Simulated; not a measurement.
# NiCdN3O6, PBE: a self-consistent calculation at fixed positions

Program: an electronic-structure code (development build), plane waves with its own PAW datasets. The cell is a known structure type with other elements put in, then strained and with its atoms displaced. It was generated, and needn't be a real material.

## Input

Lengths are in Å, energies in eV and positions fractional. Keys for the starting density, mixing and convergence are left out.

```yaml
crystal:
  lattice:
    - [4.928483, -0.010931, 0.047857]
    - [-0.010931, 5.135102, -0.060571]
    - [0.047857, -0.060571, 4.930311]
  atoms:
    - { symbol: Ni, position: [0.996205, 0.999365, 0.998519] }
    - { symbol: Cd, position: [0.503103, 0.511088, 0.498189] }
    - { symbol: "N", position: [0.004147, 0.502397, 0.498088] }
    - { symbol: "N", position: [0.50272, 0.99912, 0.500965] }
    - { symbol: "N", position: [0.505996, 0.500895, 0.998128] }
    - { symbol: O, position: [0.002218, 0.244802, 0.495417] }
    - { symbol: O, position: [0.99779, 0.762474, 0.505539] }
    - { symbol: O, position: [0.499569, 0.001761, 0.237545] }
    - { symbol: O, position: [0.504328, 0.005379, 0.758013] }
    - { symbol: O, position: [0.244, 0.499077, 0.999582] }
    - { symbol: O, position: [0.767888, 0.503007, 0.995572] }
kpoints:
  mp_grid: { grid: [4, 4, 4], shift: [0.5, 0.5, 0.5] }
magnetization:
  spin_polarized: false
scf:
  occupations: { method: fermi_dirac }
  lower_state_search: "off"
hamiltonian:
  pseudopotentials: { kind: paw }
  xc: pbe
basis:
  ecutwfc: 420
```

## Result

- Free energy: -18624.0945 eV per cell, -1693.0995 eV per atom (its zero depends on the PAW datasets)
- Energy extrapolated to zero smearing: -18623.9037 eV per cell
- Valence electrons: 89
- k-points at the start of the run: 32
- Spin: not polarised

Electrons near each atom are the smooth valence density's integral over a sphere (radii in Å: Ni 1.38, Cd 1.40, N 1.02, O 0.95). The spheres may overlap, only waves up to 11 Å⁻¹ are summed, and the values aren't ionic charges.

| Atom | Electrons |
|---|---|
| Ni 1 | 16.79 |
| Cd 2 | 18.74 |
| N 3 | 5.51 |
| N 4 | 5.76 |
| N 5 | 5.73 |
| O 6 | 5.71 |
| O 7 | 5.69 |
| O 8 | 5.74 |
| O 9 | 5.81 |
| O 10 | 5.76 |
| O 11 | 5.76 |

Long-wave Fourier components of the smooth valence density, as its integral over the cell times exp(-iG·r), in electrons:

| h k l | d, Å | Re | Im |
|---|---|---|---|
| 0 1 0 | 5.134 | -4.56 | 1.19 |
| 0 0 1 | 4.929 | -4.39 | 0.17 |
| 1 0 0 | 4.928 | -4.16 | 0.91 |
| 0 1 -1 | 3.599 | 16.8 | -1.20 |
| 1 -1 0 | 3.562 | 16.5 | 1.01 |
| 1 1 0 | 3.548 | 15.9 | -0.52 |
| 1 0 1 | 3.519 | 16.2 | 0.45 |
| 0 1 1 | 3.514 | 16.3 | -0.79 |
| 1 0 -1 | 3.451 | 16.6 | -0.04 |
| 1 -1 1 | 2.930 | 7.94 | -0.61 |
| 1 1 -1 | 2.883 | 7.99 | 1.29 |
| 1 1 1 | 2.876 | 7.18 | 1.35 |
| 1 -1 -1 | 2.846 | 7.13 | -0.65 |
| 0 2 0 | 2.567 | 40.0 | -1.72 |

This state isn't known to be the ground state.
